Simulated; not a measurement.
# Ge4Ta4Ir4, a composed functional: a self-consistent calculation at fixed positions

Program: an electronic-structure code (development build), plane waves with its own PAW datasets. The cell is a known structure type with other elements put in, at an estimated volume. It was generated, and needn't be a real material.

## Input

Lengths are in Å, energies in eV and positions fractional. Keys for the starting density, mixing and convergence are left out.

```yaml
crystal:
  lattice:
    - [6.520142, 0.0, 0.0]
    - [0.0, 3.869415, 0.0]
    - [0.0, 0.0, 7.426163]
  atoms:
    - { symbol: Ge, position: [0.7327, 0.25, 0.3772] }
    - { symbol: Ge, position: [0.7673, 0.75, 0.8772] }
    - { symbol: Ge, position: [0.2327, 0.25, 0.1228] }
    - { symbol: Ge, position: [0.2673, 0.75, 0.6228] }
    - { symbol: Ta, position: [0.97618, 0.25, 0.6721] }
    - { symbol: Ta, position: [0.52382, 0.75, 0.1721] }
    - { symbol: Ta, position: [0.47618, 0.25, 0.8279] }
    - { symbol: Ta, position: [0.02382, 0.75, 0.3279] }
    - { symbol: Ir, position: [0.35459, 0.25, 0.43558] }
    - { symbol: Ir, position: [0.14541, 0.75, 0.93558] }
    - { symbol: Ir, position: [0.85459, 0.25, 0.06442] }
    - { symbol: Ir, position: [0.64541, 0.75, 0.56442] }
kpoints:
  mp_grid: { grid: [3, 5, 3], shift: [0.5, 0.5, 0.0] }
magnetization:
  spin_polarized: false
scf:
  occupations: { method: fermi_dirac }
  lower_state_search: "off"
hamiltonian:
  pseudopotentials: { kind: paw }
  xc: { exchange: rpbe, correlation: lyp }
basis:
  ecutwfc: 420
```

## Result

- Free energy: -104674.0590 eV per cell, -8722.8383 eV per atom (its zero depends on the PAW datasets)
- Energy extrapolated to zero smearing: -104673.9991 eV per cell
- Valence electrons: 176
- k-points at the start of the run: 12
- Spin: not polarised

Electrons near each atom are the smooth valence density's integral over a sphere (radii in Å: Ge 1.40, Ta 1.40, Ir 1.40). The spheres may overlap, only waves up to 11 Å⁻¹ are summed, and the values aren't ionic charges.

| Atom | Electrons |
|---|---|
| Ge 1 | 13.76 |
| Ge 2 | 13.76 |
| Ge 3 | 13.76 |
| Ge 4 | 13.76 |
| Ta 5 | 11.11 |
| Ta 6 | 11.11 |
| Ta 7 | 11.11 |
| Ta 8 | 11.11 |
| Ir 9 | 16.29 |
| Ir 10 | 16.29 |
| Ir 11 | 16.29 |
| Ir 12 | 16.29 |

Long-wave Fourier components of the smooth valence density, as the integral over the cell of the density times exp(-iG·r), in electrons:

| h k l | d, Å | Re | Im |
|---|---|---|---|
| 1 0 1 | 4.900 | 16.3 | 0.00 |
| 1 0 -1 | 4.900 | 16.3 | 0.00 |
| 0 0 2 | 3.713 | 16.1 | 0.00 |
| 0 1 1 | 3.432 | -20.1 | 0.00 |
| 0 1 -1 | 3.432 | 20.1 | 0.00 |
| 2 0 0 | 3.260 | -23.2 | 0.00 |
| 1 0 2 | 3.227 | -12.0 | 0.00 |
| 1 0 -2 | 3.227 | 12.0 | 0.00 |
| 1 1 1 | 3.037 | -0.24 | 0.00 |
| 1 1 -1 | 3.037 | -0.24 | 0.00 |
| 1 -1 1 | 3.037 | 0.24 | 0.00 |
| 1 -1 -1 | 3.037 | 0.24 | 0.00 |
| 2 0 1 | 2.985 | 2.64 | 0.00 |
| 2 0 -1 | 2.985 | -2.64 | 0.00 |

This state isn't known to be the ground state.
